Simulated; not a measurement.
# TeAl2O6Cl, PBE: a self-consistent calculation at fixed positions

Program: an electronic-structure code (development build), plane waves with its own PAW datasets. The cell is a known structure type with other elements put in, at an estimated volume. It was generated, and needn't be a real material.

## Input

Lengths are in Å, energies in eV and positions fractional. Keys for the starting density, mixing and convergence are left out.

```yaml
crystal:
  lattice:
    - [5.449516, 0.0, 0.0]
    - [-2.724758, 4.719423, 0.0]
    - [0.0, 0.0, 7.647111]
  atoms:
    - { symbol: Te, position: [0.0, 0.0, 0.0] }
    - { symbol: Al, position: [0.3333, 0.6667, 0.0] }
    - { symbol: Al, position: [0.6667, 0.3333, 0.0] }
    - { symbol: O, position: [0.0, 0.63615, 0.1334] }
    - { symbol: O, position: [0.36385, 0.36385, 0.1334] }
    - { symbol: O, position: [0.63615, 0.0, 0.1334] }
    - { symbol: O, position: [0.36385, 0.0, 0.8666] }
    - { symbol: O, position: [0.63615, 0.63615, 0.8666] }
    - { symbol: O, position: [0.0, 0.36385, 0.8666] }
    - { symbol: Cl, position: [0.0, 0.0, 0.5] }
kpoints:
  mp_grid: { grid: [4, 4, 3], shift: [0.0, 0.0, 0.5] }
magnetization:
  spin_polarized: false
scf:
  occupations: { method: fermi_dirac }
  lower_state_search: "off"
hamiltonian:
  pseudopotentials: { kind: paw }
  xc: pbe
basis:
  ecutwfc: 420
```

## Result

- Free energy: -12537.3913 eV per cell, -1253.7391 eV per atom (its zero depends on the PAW datasets)
- Energy extrapolated to zero smearing: -12537.2428 eV per cell
- Valence electrons: 65
- k-points at the start of the run: 17
- Spin: not polarised

Electrons near each atom are the smooth valence density's integral over a sphere (radii in Å: Te 1.40, Al 1.40, O 0.95, Cl 1.28). The spheres may overlap, only waves up to 11 Å⁻¹ are summed, and the values aren't ionic charges.

| Atom | Electrons |
|---|---|
| Te 1 | 13.84 |
| Al 2 | 2.86 |
| Al 3 | 2.86 |
| O 4 | 5.58 |
| O 5 | 5.58 |
| O 6 | 5.58 |
| O 7 | 5.58 |
| O 8 | 5.58 |
| O 9 | 5.58 |
| Cl 10 | 5.86 |

Long-wave Fourier components of the smooth valence density, as its integral over the cell times exp(-iG·r), in electrons:

| h k l | d, Å | Re | Im |
|---|---|---|---|
| 0 0 1 | 7.647 | 35.2 | 0.00 |
| 1 0 0 | 4.719 | 12.6 | 0.00 |
| 0 1 0 | 4.719 | 12.6 | 0.00 |
| 1 -1 0 | 4.719 | 12.6 | 0.00 |
| 1 0 1 | 4.016 | 3.33 | 0.00 |
| 1 0 -1 | 4.016 | 3.33 | 0.00 |
| 0 1 1 | 4.016 | 3.33 | 0.00 |
| 0 1 -1 | 4.016 | 3.33 | 0.00 |
| 1 -1 1 | 4.016 | 3.33 | 0.00 |
| 1 -1 -1 | 4.016 | 3.33 | 0.00 |
| 0 0 2 | 3.824 | 14.1 | 0.00 |
| 0 1 2 | 2.971 | 12.3 | 0.00 |
| 0 1 -2 | 2.971 | 12.3 | 0.00 |
| 1 0 2 | 2.971 | 12.3 | 0.00 |

This state isn't known to be the ground state.
